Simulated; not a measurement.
# SeS, a composed functional: a self-consistent calculation at fixed positions

Program: an electronic-structure code (development build), plane waves with its own PAW datasets. The cell is a known structure type with other elements put in, then strained and with its atoms displaced. It was generated, and needn't be a real material.

## Input

Lengths are in Å, energies in eV and positions fractional. Keys for the starting density, mixing and convergence are left out.

```yaml
crystal:
  lattice:
    - [-0.017461, 2.954778, 2.969678]
    - [2.93289, -0.011153, 2.963371]
    - [2.907119, 2.922699, 0.014618]
  atoms:
    - { symbol: Se, position: [0.960117, 0.98619, 0.018529] }
    - { symbol: S, position: [0.519909, 0.44902, 0.484894] }
kpoints:
  mp_grid: { grid: [3, 3, 3], shift: [0, 0, 0] }
magnetization:
  spin_polarized: false
scf:
  occupations: { method: fermi_dirac, width: 0.0114 }
hamiltonian:
  pseudopotentials: { kind: paw }
  xc:
    exchange: pbe
    correlation: pbe
    exx: { coeff: 0.303, omega: 0.104 }
basis:
  ecutwfc: 420
```

## Result

The hybrid ran on the mesh above. Its free energy and density were then corrected to a 5×5×5 mesh, by adding the change that a PBE run showed between the two meshes.

- Free energy: -6371.1441 eV per cell, -3185.5721 eV per atom (its zero depends on the PAW datasets)
- Valence electrons: 22
- k-points at the start of the run: 14
- Spin: not polarised

Electrons near each atom are the smooth valence density's integral over a sphere (radii in Å: Se 1.40, S 1.32). The spheres may overlap, only waves up to 11 Å⁻¹ are summed, and the values aren't ionic charges.

| Atom | Electrons |
|---|---|
| Se 1 | 14.50 |
| S 2 | 4.85 |

Long-wave Fourier components of the smooth valence density, as its integral over the cell times exp(-iG·r), in electrons:

| h k l | d, Å | Re | Im |
|---|---|---|---|
| 1 0 0 | 3.421 | 8.21 | 3.22 |
| 0 1 0 | 3.411 | 8.64 | 0.06 |
| 1 1 1 | 3.394 | 8.36 | 1.67 |
| 0 0 1 | 3.372 | 8.44 | -1.60 |
| 1 1 0 | 2.959 | 12.4 | 3.98 |
| 1 0 1 | 2.944 | 12.9 | 1.34 |
| 0 1 1 | 2.929 | 12.7 | 0.65 |
| 2 1 1 | 2.095 | 8.10 | 3.83 |
| 1 -1 0 | 2.092 | 8.80 | 0.93 |
| 1 2 1 | 2.084 | 8.43 | 2.96 |
| 0 1 -1 | 2.080 | 8.73 | 1.82 |
| 1 0 -1 | 2.079 | 8.36 | 2.69 |
| 1 1 2 | 2.061 | 8.75 | 1.16 |
| 2 1 0 | 1.786 | 5.38 | 3.83 |

This state isn't known to be the ground state.
